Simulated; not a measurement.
# SbCoMn, LDA with spin-orbit coupling: a self-consistent calculation at fixed positions

Program: an electronic-structure code (development build), plane waves with its own PAW datasets. The cell is a known structure type with other elements put in, at an estimated volume. It was generated, and needn't be a real material.

## Input

Lengths are in Å, energies in eV and positions fractional. Keys for the starting density, mixing and convergence are left out.

```yaml
crystal:
  lattice:
    - [0.0, 2.970796, 2.970796]
    - [2.970796, 0.0, 2.970796]
    - [2.970796, 2.970796, 0.0]
  atoms:
    - { symbol: Sb, position: [0.0, 0.0, 0.0] }
    - { symbol: Co, position: [0.5, 0.5, 0.5], spin: 3, spin_axis: [0.70711, 0.70711, 0.0] }
    - { symbol: Mn, position: [0.25, 0.25, 0.25], spin: -4.5, spin_axis: [0.70711, 0.70711, 0.0] }
kpoints:
  mp_grid: { grid: [5, 5, 5], shift: [0.0, 0.0, 0.0] }
magnetization:
  noncollinear: true
  spin_orbit: true
scf:
  occupations: { method: fermi_dirac }
hamiltonian:
  pseudopotentials: { kind: paw_fr }
  xc: lda
basis:
  ecutwfc: 420
```

## Result

- Free energy: -15241.5120 eV per cell, -5080.5040 eV per atom (its zero depends on the PAW datasets)
- Energy extrapolated to zero smearing: -15241.4624 eV per cell
- Valence electrons: 47
- k-points at the start of the run: 45
- Spin: spinor wavefunctions
- Total spin moment of the cell: about (-2.6, -2.6, 0.0) μB

Electrons near each atom are the smooth valence density's integral over a sphere (radii in Å: Sb 1.40, Co 1.39, Mn 1.40). The spheres may overlap, only waves up to 11 Å⁻¹ are summed, and the values aren't ionic charges. The spin moments are the program's own, under a smooth weight round each atom that overlaps its neighbours', so an atom can show some of a neighbour's spin and they needn't add up to the total.

| Atom | Electrons | Spin moment (x, y, z), μB |
|---|---|---|
| Sb 1 | 13.30 | 0.00, 0.00, 0.00 |
| Co 2 | 16.54 | -0.94, -0.94, 0.00 |
| Mn 3 | 14.82 | -1.55, -1.55, 0.00 |

Long-wave Fourier components of the smooth valence density, as its integral over the cell times exp(-iG·r), in electrons:

| h k l | d, Å | Re | Im |
|---|---|---|---|
| 0 0 1 | 3.430 | -3.57 | -11.2 |
| 0 1 0 | 3.430 | -3.57 | -11.2 |
| 1 0 0 | 3.430 | -3.57 | -11.2 |
| 1 1 1 | 3.430 | -3.57 | 11.2 |
| 0 1 1 | 2.971 | 10.9 | 0.00 |
| 1 0 1 | 2.971 | 10.9 | 0.00 |
| 1 1 0 | 2.971 | 10.9 | 0.00 |
| 0 1 -1 | 2.101 | 24.0 | 0.00 |
| 1 0 -1 | 2.101 | 24.0 | 0.00 |
| 1 1 2 | 2.101 | 24.0 | 0.00 |
| 1 2 1 | 2.101 | 24.0 | 0.00 |
| 1 -1 0 | 2.101 | 24.0 | 0.00 |
| 2 1 1 | 2.101 | 24.0 | 0.00 |
| 0 1 2 | 1.792 | -3.57 | 6.55 |

This state isn't known to be the ground state.
